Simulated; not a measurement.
# KHf3, a composed functional: a self-consistent calculation at fixed positions

Program: an electronic-structure code (development build), plane waves with its own PAW datasets. The cell is a known structure type with other elements put in, then strained and with its atoms displaced. It was generated, and needn't be a real material.

## Input

Lengths are in Å, energies in eV and positions fractional. Keys for the starting density, mixing and convergence are left out.

```yaml
crystal:
  lattice:
    - [4.804639, 0.090287, 0.097585]
    - [0.090287, 4.955365, 0.038565]
    - [0.097585, 0.038565, 4.766854]
  atoms:
    - { symbol: K, position: [0.967998, 0.043227, 0.984063] }
    - { symbol: Hf, position: [0.020338, 0.501391, 0.513513] }
    - { symbol: Hf, position: [0.495467, 0.992377, 0.483085] }
    - { symbol: Hf, position: [0.53673, 0.498758, 0.018023] }
kpoints:
  mp_grid: { grid: [4, 4, 4], shift: [0.5, 0.5, 0.5] }
magnetization:
  spin_polarized: false
scf:
  occupations: { method: fermi_dirac, width: 0.0179 }
  lower_state_search: "off"
hamiltonian:
  pseudopotentials: { kind: paw }
  xc: { exchange: r2scan, correlation: pbe }
basis:
  ecutwfc: 500
```

## Result

- Free energy: -48729.6227 eV per cell, -12182.4057 eV per atom (its zero depends on the PAW datasets)
- Energy extrapolated to zero smearing: -48729.6200 eV per cell
- Valence electrons: 87
- k-points at the start of the run: 32
- Spin: not polarised

Electrons near each atom are the smooth valence density's integral over a sphere (radii in Å: K 1.40, Hf 1.40). The spheres may overlap, only waves up to 11 Å⁻¹ are summed, and the values aren't ionic charges.

| Atom | Electrons |
|---|---|
| K 1 | 8.04 |
| Hf 2 | 23.70 |
| Hf 3 | 23.69 |
| Hf 4 | 23.71 |

Long-wave Fourier components of the smooth valence density, as its integral over the cell times exp(-iG·r), in electrons:

| h k l | d, Å | Re | Im |
|---|---|---|---|
| 0 1 0 | 4.952 | -15.3 | -0.77 |
| 1 0 0 | 4.799 | -14.6 | 2.94 |
| 0 0 1 | 4.763 | -14.8 | -2.29 |
| 1 1 0 | 3.511 | -13.5 | -3.48 |
| 0 1 1 | 3.459 | -12.9 | -3.60 |
| 1 0 1 | 3.451 | -12.0 | 14.5 |
| 0 1 -1 | 3.408 | -13.3 | -1.72 |
| 1 -1 0 | 3.385 | -13.9 | 0.60 |
| 1 0 -1 | 3.315 | -12.7 | 2.01 |
| 1 1 1 | 2.882 | 53.5 | -6.05 |
| 1 -1 1 | 2.784 | 51.7 | -5.08 |
| 1 1 -1 | 2.774 | 53.5 | -3.90 |
| 1 -1 -1 | 2.736 | 52.5 | -2.98 |
| 0 2 0 | 2.476 | 48.4 | -0.77 |

This state isn't known to be the ground state.
